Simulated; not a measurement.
# Ga2Li8S16, a composed functional: a self-consistent calculation at fixed positions

Program: an electronic-structure code (development build), plane waves with its own PAW datasets. The cell is a slab in vacuum. It was generated, and needn't be a real material.

## Input

Lengths are in Å, energies in eV and positions fractional. Keys for the starting density, mixing and convergence are left out.

```yaml
crystal:
  lattice:
    - [9.700622, 0.0, 0.0]
    - [0.025204, -6.818739, 0.0]
    - [0.0, 0.0, 22.45785619]
  atoms:
    - { symbol: Ga, position: [0.115195, 0.100817, 0.37872706] }
    - { symbol: Ga, position: [0.605164, 0.645885, 0.54846935] }
    - { symbol: Li, position: [0.709616, 0.320138, 0.39208112] }
    - { symbol: Li, position: [0.202378, 0.805986, 0.52602079] }
    - { symbol: Li, position: [0.703568, 0.883951, 0.38083165] }
    - { symbol: Li, position: [0.215673, 0.40103, 0.52137992] }
    - { symbol: Li, position: [0.999139, 0.596329, 0.47080768] }
    - { symbol: Li, position: [0.515341, 0.114165, 0.6215133] }
    - { symbol: Li, position: [0.507417, 0.07625, 0.44004287] }
    - { symbol: Li, position: [0.994991, 0.630691, 0.59884686] }
    - { symbol: S, position: [0.464003, 0.856015, 0.38544392] }
    - { symbol: S, position: [0.970652, 0.330978, 0.54050579] }
    - { symbol: S, position: [0.438105, 0.367409, 0.3826993] }
    - { symbol: S, position: [0.956982, 0.873167, 0.53199005] }
    - { symbol: S, position: [0.72834, 0.090498, 0.4666802] }
    - { symbol: S, position: [0.228391, 0.609108, 0.61049396] }
    - { symbol: S, position: [0.23224, 0.605759, 0.45579431] }
    - { symbol: S, position: [0.746597, 0.12747, 0.59045026] }
    - { symbol: S, position: [0.994606, 0.79855, 0.37848671] }
    - { symbol: S, position: [0.45682, 0.368238, 0.53227466] }
    - { symbol: S, position: [0.97333, 0.404778, 0.38384862] }
    - { symbol: S, position: [0.461171, 0.87372, 0.53560143] }
    - { symbol: S, position: [0.248194, 0.107168, 0.45822982] }
    - { symbol: S, position: [0.745039, 0.625411, 0.59736594] }
    - { symbol: S, position: [0.73989, 0.586034, 0.44926605] }
    - { symbol: S, position: [0.245984, 0.139152, 0.59411067] }
kpoints:
  mp_grid: { grid: [2, 3, 1], shift: [0.0, 0.0, 0.0] }
magnetization:
  spin_polarized: false
scf:
  occupations: { method: cold, width: 0.0109 }
  lower_state_search: "off"
hamiltonian:
  pseudopotentials: { kind: paw }
  xc: { exchange: { b88: 0.81, slater: 0.19 }, correlation: vwn5 }
efield:
  axis: 3
  dipole_correction: true
basis:
  ecutwfc: 420
```

## Result

- Free energy: -23855.1373 eV per cell, -917.5053 eV per atom (its zero depends on the PAW datasets)
- Energy extrapolated to zero smearing: -23855.1373 eV per cell
- Valence electrons: 146
- k-points at the start of the run: 4
- Spin: not polarised

Electrons near each atom are the smooth valence density's integral over a sphere (radii in Å: Ga 1.40, Li 1.40, S 1.32). The spheres may overlap, only waves up to 11 Å⁻¹ are summed, and the values aren't ionic charges.

| Atom | Electrons |
|---|---|
| Ga 1 | 11.96 |
| Ga 2 | 13.16 |
| Li 3 | 2.93 |
| Li 4 | 3.31 |
| Li 5 | 2.75 |
| Li 6 | 3.56 |
| Li 7 | 3.29 |
| Li 8 | 2.59 |
| Li 9 | 3.58 |
| Li 10 | 3.08 |
| S 11 | 5.08 |
| S 12 | 4.99 |
| S 13 | 4.91 |
| S 14 | 5.05 |
| S 15 | 5.09 |
| S 16 | 5.07 |
| S 17 | 5.15 |
| S 18 | 4.90 |
| S 19 | 5.10 |
| S 20 | 5.08 |
| S 21 | 5.10 |
| S 22 | 5.31 |
| S 23 | 5.21 |
| S 24 | 5.84 |
| S 25 | 5.12 |
| S 26 | 4.94 |

Long-wave Fourier components of the smooth valence density, as its integral over the cell times exp(-iG·r), in electrons:

| h k l | d, Å | Re | Im |
|---|---|---|---|
| 0 0 1 | 22.458 | -125 | -9.20 |
| 0 0 2 | 11.229 | 72.5 | 9.82 |
| 1 0 0 | 9.701 | 0.23 | -2.91 |
| 1 0 1 | 8.905 | -3.32 | -6.26 |
| 1 0 -1 | 8.905 | 6.54 | 8.79 |
| 0 0 3 | 7.486 | -15.3 | 0.10 |
| 1 0 2 | 7.341 | 2.02 | 13.4 |
| 1 0 -2 | 7.341 | -13.5 | -8.84 |
| 0 1 0 | 6.819 | -0.66 | 3.92 |
| 0 1 1 | 6.525 | -3.96 | -12.4 |
| 0 1 -1 | 6.525 | 8.00 | 3.07 |
| 1 0 3 | 5.926 | 1.35 | -14.3 |
| 1 0 -3 | 5.926 | 16.5 | 4.78 |
| 0 1 2 | 5.828 | 4.55 | 18.1 |

This state isn't known to be the ground state.
